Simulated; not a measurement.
# Ga2PtLi, PBEsol: a self-consistent calculation at fixed positions

Program: an electronic-structure code (development build), plane waves with its own PAW datasets. The cell is a known structure type with other elements put in, at an estimated volume, with no exact symmetry. It was generated, and needn't be a real material.

## Input

Lengths are in Å, energies in eV and positions fractional. Keys for the starting density, mixing and convergence are left out.

```yaml
crystal:
  lattice:
    - [0.00200196, 3.12826574, 3.13146848]
    - [3.12522283, 0.00720666, 3.12626377]
    - [3.12818482, 3.12602202, 0.00424568]
  atoms:
    - { symbol: Ga, position: [0.219699, 0.273539, 0.263988] }
    - { symbol: Ga, position: [0.73739, 0.735136, 0.771529] }
    - { symbol: Pt, position: [0.538907, 0.540264, 0.438827] }
    - { symbol: Li, position: [0.044358, 0.978662, 0.031631] }
kpoints:
  mp_grid: { grid: [5, 5, 5], shift: [0.0, 0.5, 0.0] }
magnetization:
  spin_polarized: false
scf:
  occupations: { method: fermi_dirac }
  lower_state_search: "off"
hamiltonian:
  pseudopotentials: { kind: paw }
  xc: pbesol
basis:
  ecutwfc: 420
```

## Result

- Free energy: -20075.3025 eV per cell, -5018.8256 eV per atom (its zero depends on the PAW datasets)
- Energy extrapolated to zero smearing: -20075.2873 eV per cell
- Valence electrons: 47
- k-points at the start of the run: 63
- Spin: not polarised

Electrons near each atom are the smooth valence density's integral over a sphere (radii in Å: Ga 1.40, Pt 1.40, Li 1.40). The spheres may overlap, only waves up to 11 Å⁻¹ are summed, and the values aren't ionic charges.

| Atom | Electrons |
|---|---|
| Ga 1 | 12.12 |
| Ga 2 | 12.14 |
| Pt 3 | 17.10 |
| Li 4 | 2.97 |

Long-wave Fourier components of the smooth valence density, as its integral over the cell times exp(-iG·r), in electrons:

| h k l | d, Å | Re | Im |
|---|---|---|---|
| 1 1 1 | 3.614 | -9.80 | 0.71 |
| 1 0 0 | 3.611 | -9.18 | 2.65 |
| 0 0 1 | 3.607 | -9.20 | -5.25 |
| 0 1 0 | 3.603 | -12.5 | 3.52 |
| 1 1 0 | 3.127 | -6.63 | -7.66 |
| 0 1 1 | 3.126 | -5.20 | 3.92 |
| 1 0 1 | 3.123 | -5.63 | 0.24 |
| 2 1 1 | 2.213 | 23.0 | -1.56 |
| 1 1 2 | 2.211 | 23.3 | -0.53 |
| 1 0 -1 | 2.211 | 22.0 | -0.85 |
| 1 2 1 | 2.210 | 23.1 | -3.42 |
| 1 -1 0 | 2.208 | 23.3 | 1.80 |
| 0 1 -1 | 2.207 | 22.1 | -2.65 |
| 2 2 1 | 1.887 | -4.74 | 2.48 |

This state isn't known to be the ground state.
